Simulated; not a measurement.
# As4Si3Ga, r2SCAN: a self-consistent calculation at fixed positions

Program: an electronic-structure code (development build), plane waves with its own PAW datasets. The cell is a crystal's, with a point defect. It was generated, and needn't be a real material.

## Input

Lengths are in Å, energies in eV and positions fractional. Keys for the starting density, mixing and convergence are left out.

```yaml
crystal:
  lattice:
    - [1.772418, 5.560132, 2.876076]
    - [5.396842, -1.875374, 2.867414]
    - [1.830742, 1.864742, -2.934947]
  atoms:
    - { symbol: As, position: [0.21983, 0.078286, 0.459509] }
    - { symbol: As, position: [0.191468, 0.6019, 0.003916] }
    - { symbol: As, position: [0.711521, 0.35066, 0.225967] }
    - { symbol: As, position: [0.69801, 0.84608, 0.739982] }
    - { symbol: Si, position: [0.005675, 0.995776, 0.002301] }
    - { symbol: Ga, position: [0.999007, 0.484436, 0.485394] }
    - { symbol: Si, position: [0.504525, 0.258822, 0.71247] }
    - { symbol: Si, position: [0.479965, 0.768183, 0.252119] }
kpoints:
  mp_grid: { grid: [3, 3, 5], shift: [0.0, 0.5, 0.5] }
magnetization:
  spin_polarized: false
scf:
  occupations: { method: fermi_dirac }
  lower_state_search: "off"
hamiltonian:
  pseudopotentials: { kind: paw }
  xc: r2scan
basis:
  ecutwfc: 500
```

## Result

- Free energy: -25164.6183 eV per cell, -3145.5773 eV per atom (its zero depends on the PAW datasets)
- Energy extrapolated to zero smearing: -25164.5820 eV per cell
- Valence electrons: 85
- k-points at the start of the run: 23
- Spin: not polarised

Electrons near each atom are the smooth valence density's integral over a sphere (radii in Å: As 1.40, Si 1.40, Ga 1.40). The spheres may overlap, only waves up to 11 Å⁻¹ are summed, and the values aren't ionic charges.

| Atom | Electrons |
|---|---|
| As 1 | 14.27 |
| As 2 | 14.18 |
| As 3 | 14.21 |
| As 4 | 14.13 |
| Si 5 | 3.18 |
| Ga 6 | 12.10 |
| Si 7 | 3.20 |
| Si 8 | 3.32 |

Long-wave Fourier components of the smooth valence density, as its integral over the cell times exp(-iG·r), in electrons:

| h k l | d, Å | Re | Im |
|---|---|---|---|
| 0 1 0 | 6.245 | -7.82 | 0.85 |
| 1 0 0 | 6.245 | 8.62 | -0.27 |
| 1 1 0 | 4.933 | -9.19 | -2.41 |
| 1 -1 0 | 4.033 | -11.9 | -1.67 |
| 0 0 1 | 3.820 | -7.41 | -4.09 |
| 1 0 1 | 3.636 | -9.22 | -1.43 |
| 0 1 -1 | 3.450 | 7.73 | -0.08 |
| 1 1 1 | 3.142 | 6.82 | 1.69 |
| 1 -1 1 | 3.142 | -21.8 | 23.4 |
| 0 2 0 | 3.122 | 9.88 | 3.21 |
| 2 0 0 | 3.122 | -22.0 | -21.6 |
| 0 1 1 | 3.096 | -23.6 | 20.6 |
| 1 2 0 | 3.045 | -19.7 | -23.5 |
| 2 1 0 | 3.045 | -6.24 | 0.98 |

This state isn't known to be the ground state.
